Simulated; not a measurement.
# Cd2Ti2O6, PBE: a self-consistent calculation at fixed positions

Program: an electronic-structure code (development build), plane waves with its own PAW datasets. The cell is strained, with displaced atoms. It was generated, and needn't be a real material.

## Input

Lengths are in Å, energies in eV and positions fractional. Keys for the starting density, mixing and convergence are left out.

```yaml
crystal:
  lattice:
    - [2.275849, -1.567831, -4.221834]
    - [-0.039017, 3.106073, -4.429286]
    - [3.469994, 1.594274, 4.291947]
  atoms:
    - { symbol: Cd, position: [0.34184, 0.34303, 0.029883] }
    - { symbol: Cd, position: [0.653364, 0.668418, 0.979453] }
    - { symbol: Ti, position: [0.151187, 0.159948, 0.471817] }
    - { symbol: Ti, position: [0.841645, 0.840056, 0.536751] }
    - { symbol: O, position: [0.551396, 0.963005, 0.767944] }
    - { symbol: O, position: [0.264731, 0.537441, 0.762758] }
    - { symbol: O, position: [0.962846, 0.257219, 0.761236] }
    - { symbol: O, position: [0.457343, 0.034507, 0.231764] }
    - { symbol: O, position: [0.743366, 0.455196, 0.223225] }
    - { symbol: O, position: [0.031504, 0.736878, 0.227131] }
kpoints:
  mp_grid: { grid: [4, 4, 4], shift: [0.0, 0.0, 0.0] }
magnetization:
  spin_polarized: false
scf:
  occupations: { method: fermi_dirac }
  lower_state_search: "off"
hamiltonian:
  pseudopotentials: { kind: paw }
  xc: pbe
basis:
  ecutwfc: 420
```

## Result

- Free energy: -24911.8735 eV per cell, -2491.1873 eV per atom (its zero depends on the PAW datasets)
- Energy extrapolated to zero smearing: -24911.8666 eV per cell
- Valence electrons: 100
- k-points at the start of the run: 36
- Spin: not polarised

Electrons near each atom are the smooth valence density's integral over a sphere (radii in Å: Cd 1.40, Ti 1.40, O 0.95). The spheres may overlap, only waves up to 11 Å⁻¹ are summed, and the values aren't ionic charges.

| Atom | Electrons |
|---|---|
| Cd 1 | 19.62 |
| Cd 2 | 19.84 |
| Ti 3 | 10.98 |
| Ti 4 | 10.96 |
| O 5 | 5.72 |
| O 6 | 5.70 |
| O 7 | 5.72 |
| O 8 | 5.74 |
| O 9 | 5.71 |
| O 10 | 5.75 |

Long-wave Fourier components of the smooth valence density, as its integral over the cell times exp(-iG·r), in electrons:

| h k l | d, Å | Re | Im |
|---|---|---|---|
| 0 0 1 | 4.918 | 18.5 | -0.40 |
| 0 1 0 | 4.454 | -7.93 | 0.44 |
| 1 1 -1 | 4.306 | -8.02 | -0.12 |
| 1 0 0 | 4.196 | -8.42 | 0.42 |
| 0 1 -1 | 3.952 | -23.4 | 0.10 |
| 1 1 0 | 3.873 | -24.9 | 0.39 |
| 1 0 -1 | 3.732 | -24.1 | -0.30 |
| 0 1 1 | 2.893 | -22.2 | 1.62 |
| 1 1 -2 | 2.841 | -22.6 | -1.43 |
| 1 0 1 | 2.834 | -23.3 | 0.48 |
| 1 2 -1 | 2.703 | 26.8 | 0.13 |
| 1 -1 0 | 2.601 | 26.1 | 1.85 |
| 2 1 -1 | 2.520 | 24.9 | 1.58 |
| 0 1 -2 | 2.498 | -3.76 | -0.51 |

This state isn't known to be the ground state.
